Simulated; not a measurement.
# YHoTe2Si2, r2SCAN: a self-consistent calculation at fixed positions

Program: an electronic-structure code (development build), plane waves with its own PAW datasets. The cell is a crystal's, with a point defect. It was generated, and needn't be a real material.

## Input

Lengths are in Å, energies in eV and positions fractional. Keys for the starting density, mixing and convergence are left out.

```yaml
crystal:
  lattice:
    - [2.423948, 4.155422, 0.049662]
    - [-2.395931, 4.139246, 0.080043]
    - [-0.047581, 0.117281, 7.479398]
  atoms:
    - { symbol: "Y", position: [0.015784, 0.007299, 0.974073] }
    - { symbol: Ho, position: [0.92911, 0.048196, 0.497631] }
    - { symbol: Te, position: [0.409772, 0.281937, 0.729731] }
    - { symbol: Te, position: [0.640504, 0.642987, 0.22868] }
    - { symbol: Si, position: [0.332999, 0.352909, 0.283236] }
    - { symbol: Si, position: [0.699916, 0.59532, 0.770784] }
kpoints:
  mp_grid: { grid: [4, 4, 3], shift: [0.0, 0.0, 0.0] }
magnetization:
  spin_polarized: false
scf:
  occupations: { method: fermi_dirac, width: 0.0201 }
  lower_state_search: standard
hamiltonian:
  pseudopotentials: { kind: paw }
  xc: r2scan
basis:
  ecutwfc: 500
```

## Result

- Free energy: -30456.0824 eV per cell, -5076.0137 eV per atom (its zero depends on the PAW datasets)
- Energy extrapolated to zero smearing: -30456.0641 eV per cell
- Valence electrons: 72
- k-points at the start of the run: 26
- Spin: not polarised

Electrons near each atom are the smooth valence density's integral over a sphere (radii in Å: Y 1.40, Ho 1.40, Te 1.40, Si 1.40). The spheres may overlap, only waves up to 11 Å⁻¹ are summed, and the values aren't ionic charges.

| Atom | Electrons |
|---|---|
| Y 1 | 8.80 |
| Ho 2 | 18.97 |
| Te 3 | 14.27 |
| Te 4 | 14.20 |
| Si 5 | 3.20 |
| Si 6 | 3.29 |

Long-wave Fourier components of the smooth valence density, as its integral over the cell times exp(-iG·r), in electrons:

| h k l | d, Å | Re | Im |
|---|---|---|---|
| 0 0 1 | 7.476 | -10.0 | 1.34 |
| 1 0 0 | 4.179 | 2.43 | 9.39 |
| 0 1 0 | 4.154 | 9.72 | -8.09 |
| 1 1 0 | 4.146 | 14.9 | 0.64 |
| 0 0 2 | 3.738 | -3.22 | -2.01 |
| 1 1 1 | 3.675 | -25.9 | -7.01 |
| 0 1 1 | 3.673 | 7.93 | 12.2 |
| 1 0 1 | 3.655 | 4.09 | -6.03 |
| 1 0 -1 | 3.641 | -18.4 | -3.80 |
| 0 1 -1 | 3.591 | -25.6 | 2.11 |
| 1 1 -1 | 3.578 | 8.54 | -5.67 |
| 1 1 2 | 2.821 | 22.6 | 4.63 |
| 0 1 2 | 2.816 | 25.1 | 1.19 |
| 1 0 2 | 2.793 | 29.8 | 8.02 |

This state isn't known to be the ground state.
